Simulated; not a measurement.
# Se4W4, r2SCAN with spin-orbit coupling: a self-consistent calculation at fixed positions

Program: an electronic-structure code (development build), plane waves with its own PAW datasets. The cell is a known structure type with other elements put in, then strained and with its atoms displaced. It was generated, and needn't be a real material.

## Input

Lengths are in Å, energies in eV and positions fractional. Keys for the starting density, mixing and convergence are left out.

```yaml
crystal:
  lattice:
    - [10.875713, 0.290099, 0.146044]
    - [0.105057, 3.984616, -0.046746]
    - [0.056297, -0.049758, 4.109668]
  atoms:
    - { symbol: Se, position: [0.124913, 0.264797, 0.096926] }
    - { symbol: Se, position: [0.423829, 0.777788, 0.56665] }
    - { symbol: Se, position: [0.629317, 0.285661, 0.375026] }
    - { symbol: Se, position: [0.892815, 0.796136, 0.982864] }
    - { symbol: W, position: [0.83427, 0.158622, 0.509049], spin: 1, spin_axis: [0.0137, -0.01211, 0.99983] }
    - { symbol: W, position: [0.660706, 0.748333, 0.989548], spin: 1, spin_axis: [0.0137, -0.01211, 0.99983] }
    - { symbol: W, position: [0.364518, 0.264708, 0.911356], spin: 1, spin_axis: [0.0137, -0.01211, 0.99983] }
    - { symbol: W, position: [0.157139, 0.701415, 0.626063], spin: 1, spin_axis: [0.0137, -0.01211, 0.99983] }
kpoints:
  mp_grid: { grid: [2, 5, 5], shift: [0.0, 0.0, 0.0] }
magnetization:
  noncollinear: true
  spin_orbit: true
scf:
  occupations: { method: fermi_dirac }
hamiltonian:
  pseudopotentials: { kind: paw_fr }
  xc: r2scan
basis:
  ecutwfc: 500
```

## Result

- Free energy: -63381.6348 eV per cell, -7922.7043 eV per atom (its zero depends on the PAW datasets)
- Energy extrapolated to zero smearing: -63381.5359 eV per cell
- Valence electrons: 120
- k-points at the start of the run: 50
- Spin: spinor wavefunctions
- Total spin moment of the cell: about (0.0, 0.0, 1.0) μB

Electrons near each atom are the smooth valence density's integral over a sphere (radii in Å: Se 1.40, W 1.40). The spheres may overlap, only waves up to 11 Å⁻¹ are summed, and the values aren't ionic charges. The spin moments are the program's own, under a smooth weight round each atom that overlaps its neighbours', so an atom can show some of a neighbour's spin and they needn't add up to the total.

| Atom | Electrons | Spin moment (x, y, z), μB |
|---|---|---|
| Se 1 | 15.06 | 0.00, 0.00, 0.01 |
| Se 2 | 15.17 | 0.00, 0.00, -0.03 |
| Se 3 | 15.39 | 0.00, 0.00, 0.00 |
| Se 4 | 15.21 | 0.00, 0.00, 0.00 |
| W 5 | 12.32 | -0.01, 0.02, -1.20 |
| W 6 | 12.22 | 0.01, -0.01, 1.31 |
| W 7 | 12.19 | -0.03, 0.02, -1.29 |
| W 8 | 12.02 | 0.02, -0.02, 1.83 |

Long-wave Fourier components of the smooth valence density, as its integral over the cell times exp(-iG·r), in electrons:

| h k l | d, Å | Re | Im |
|---|---|---|---|
| 1 0 0 | 10.861 | -3.12 | 4.47 |
| 2 0 0 | 5.431 | -5.98 | -2.42 |
| 0 0 1 | 4.108 | 3.87 | 3.49 |
| 0 1 0 | 3.979 | 3.16 | 0.73 |
| 1 0 1 | 3.878 | 26.1 | -3.42 |
| 1 0 -1 | 3.807 | 3.79 | 0.83 |
| 1 1 0 | 3.803 | 1.03 | 7.40 |
| 1 -1 0 | 3.674 | 5.88 | 6.99 |
| 3 0 0 | 3.620 | -7.51 | -7.14 |
| 2 0 1 | 3.321 | -20.1 | -1.10 |
| 2 1 0 | 3.295 | -13.6 | 21.4 |
| 2 0 -1 | 3.233 | 17.4 | -1.13 |
| 2 -1 0 | 3.131 | 15.7 | 6.19 |
| 0 1 -1 | 2.894 | 19.0 | -0.11 |

This state isn't known to be the ground state.
